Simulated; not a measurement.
# O6B2Cl6P2, BLYP: a self-consistent calculation at fixed positions

Program: an electronic-structure code (development build), plane waves with its own PAW datasets. The cell is a known structure type with other elements put in, then strained and with its atoms displaced. It was generated, and needn't be a real material.

## Input

Lengths are in Å, energies in eV and positions fractional. Keys for the starting density, mixing and convergence are left out.

```yaml
crystal:
  lattice:
    - [2.443334, 4.204893, 0.175248]
    - [-2.669911, 4.335707, 0.148167]
    - [0.066476, 0.458359, 12.399282]
  atoms:
    - { symbol: O, position: [0.539563, 0.489043, 0.24767] }
    - { symbol: O, position: [0.492288, 0.036996, 0.747308] }
    - { symbol: O, position: [0.954485, 0.525927, 0.2502] }
    - { symbol: O, position: [0.502221, 0.479228, 0.747492] }
    - { symbol: O, position: [0.534964, 0.933121, 0.252611] }
    - { symbol: O, position: [0.044932, 0.486697, 0.748571] }
    - { symbol: B, position: [0.332833, 0.338142, 0.753767] }
    - { symbol: B, position: [0.67777, 0.652813, 0.258498] }
    - { symbol: Cl, position: [0.316909, 0.341948, 0.092379] }
    - { symbol: Cl, position: [0.674455, 0.669, 0.602562] }
    - { symbol: Cl, position: [0.337226, 0.306446, 0.398191] }
    - { symbol: Cl, position: [0.65684, 0.666443, 0.909595] }
    - { symbol: Cl, position: [0.003118, 0.994704, 0.254843] }
    - { symbol: Cl, position: [0.991729, 0.011134, 0.747018] }
    - { symbol: P, position: [0.996113, 0.027557, 0.002906] }
    - { symbol: P, position: [0.985257, 0.03383, 0.497316] }
kpoints:
  mp_grid: { grid: [4, 4, 2], shift: [0.5, 0.5, 0.5] }
magnetization:
  spin_polarized: false
scf:
  occupations: { method: fermi_dirac, width: 0.0196 }
  lower_state_search: "off"
hamiltonian:
  pseudopotentials: { kind: paw }
  xc: blyp
total_charge: 2
basis:
  ecutwfc: 420
```

## Result

- Free energy: -11742.2328 eV per cell, -733.8896 eV per atom (its zero depends on the PAW datasets)
- Energy extrapolated to zero smearing: -11742.2196 eV per cell
- Valence electrons: 92
- k-points at the start of the run: 16
- Spin: not polarised

Electrons near each atom are the smooth valence density's integral over a sphere (radii in Å: O 0.95, B 1.15, Cl 1.28, P 1.39). The spheres may overlap, only waves up to 11 Å⁻¹ are summed, and the values aren't ionic charges.

| Atom | Electrons |
|---|---|
| O 1 | 5.65 |
| O 2 | 5.61 |
| O 3 | 5.81 |
| O 4 | 5.64 |
| O 5 | 5.72 |
| O 6 | 5.75 |
| B 7 | 6.24 |
| B 8 | 7.09 |
| Cl 9 | 5.82 |
| Cl 10 | 5.81 |
| Cl 11 | 5.83 |
| Cl 12 | 5.82 |
| Cl 13 | 5.78 |
| Cl 14 | 5.78 |
| P 15 | 3.30 |
| P 16 | 3.34 |

Long-wave Fourier components of the smooth valence density, as its integral over the cell times exp(-iG·r), in electrons:

| h k l | d, Å | Re | Im |
|---|---|---|---|
| 0 0 1 | 12.372 | -0.14 | -0.20 |
| 0 0 2 | 6.186 | -34.4 | -0.05 |
| 0 1 0 | 4.486 | -7.22 | -1.15 |
| 1 0 0 | 4.282 | -6.80 | 2.52 |
| 1 1 0 | 4.257 | -7.75 | -1.21 |
| 0 1 1 | 4.255 | -2.73 | 0.39 |
| 0 1 -1 | 4.180 | 0.00 | 0.41 |
| 0 0 3 | 4.124 | 3.32 | -0.26 |
| 1 1 1 | 4.122 | 1.54 | 0.44 |
| 1 0 1 | 4.109 | -1.48 | -1.23 |
| 1 0 -1 | 3.986 | 0.89 | -0.09 |
| 1 1 -1 | 3.935 | -0.38 | -0.59 |
| 0 1 2 | 3.680 | 5.31 | 0.19 |
| 1 1 2 | 3.637 | 4.04 | -0.80 |

This state isn't known to be the ground state.
